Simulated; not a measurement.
# Cs3DyH6, PBE: a self-consistent calculation at fixed positions

Program: an electronic-structure code (development build), plane waves with its own PAW datasets. The cell is a known structure type with other elements put in, then strained and with its atoms displaced. It was generated, and needn't be a real material.

## Input

Lengths are in Å, energies in eV and positions fractional. Keys for the starting density, mixing and convergence are left out.

```yaml
crystal:
  lattice:
    - [-0.001559, 4.715137, 4.673036]
    - [4.710707, 0.049502, 4.621976]
    - [4.747766, 4.701135, 0.012443]
  atoms:
    - { symbol: Cs, position: [0.487057, 0.495897, 0.507794] }
    - { symbol: Dy, position: [0.001129, 0.97788, 0.000855], spin: -5.0 }
    - { symbol: Cs, position: [0.244269, 0.265617, 0.245214] }
    - { symbol: Cs, position: [0.733564, 0.742807, 0.756933] }
    - { symbol: H, position: [0.766062, 0.244112, 0.200398] }
    - { symbol: H, position: [0.227634, 0.776565, 0.21181] }
    - { symbol: H, position: [0.234267, 0.781024, 0.768048] }
    - { symbol: H, position: [0.770755, 0.218468, 0.767135] }
    - { symbol: H, position: [0.219629, 0.223955, 0.780349] }
    - { symbol: H, position: [0.775065, 0.781473, 0.213008] }
kpoints:
  mp_grid: { grid: [4, 4, 4], shift: [0.5, 0.0, 0.5] }
magnetization:
  spin_polarized: true
scf:
  occupations: { method: fermi_dirac }
  lower_state_search: "off"
hamiltonian:
  pseudopotentials: { kind: paw }
  xc: pbe
total_charge: 1
basis:
  ecutwfc: 420
```

## Result

- Free energy: -27719.2446 eV per cell, -2771.9245 eV per atom (its zero depends on the PAW datasets)
- Valence electrons: 52
- Spin: collinear
- Total spin moment of the cell: about -5.9 μB

Electrons near each atom are the smooth valence density's integral over a sphere (radii in Å: Cs 1.40, Dy 1.40, H 0.66). The spheres may overlap, only waves up to 11 Å⁻¹ are summed, and the values aren't ionic charges. The spin moments are the program's own, from other spheres that don't overlap.

| Atom | Electrons | Spin moment, μB |
|---|---|---|
| Cs 1 | 6.71 | -0.04 |
| Dy 2 | 17.73 | -4.83 |
| Cs 3 | 6.65 | -0.01 |
| Cs 4 | 6.65 | -0.01 |
| H 5 | 0.62 | -0.09 |
| H 6 | 0.65 | -0.07 |
| H 7 | 0.66 | -0.06 |
| H 8 | 0.63 | -0.09 |
| H 9 | 0.63 | -0.10 |
| H 10 | 0.67 | -0.07 |

Long-wave Fourier components of the smooth valence density, as its integral over the cell times exp(-iG·r), in electrons:

| h k l | d, Å | Re | Im |
|---|---|---|---|
| 1 0 0 | 5.435 | 10.9 | -0.64 |
| 1 1 1 | 5.432 | 12.2 | 1.79 |
| 0 0 1 | 5.412 | 12.1 | 0.29 |
| 0 1 0 | 5.356 | 10.4 | 2.12 |
| 0 1 1 | 4.730 | 12.4 | 2.48 |
| 1 0 1 | 4.683 | 12.5 | -0.56 |
| 1 1 0 | 4.641 | 12.4 | 2.04 |
| 1 1 2 | 3.341 | 22.8 | 1.51 |
| 1 0 -1 | 3.326 | 22.7 | 1.05 |
| 2 1 1 | 3.319 | 22.4 | 2.66 |
| 1 -1 0 | 3.315 | 22.4 | -1.09 |
| 1 2 1 | 3.299 | 21.9 | 4.13 |
| 0 1 -1 | 3.274 | 22.2 | 1.84 |
| 0 1 2 | 2.853 | 9.12 | 1.62 |

This state isn't known to be the ground state. An open f shell has many self-consistent states, and a run often ends in a higher one.
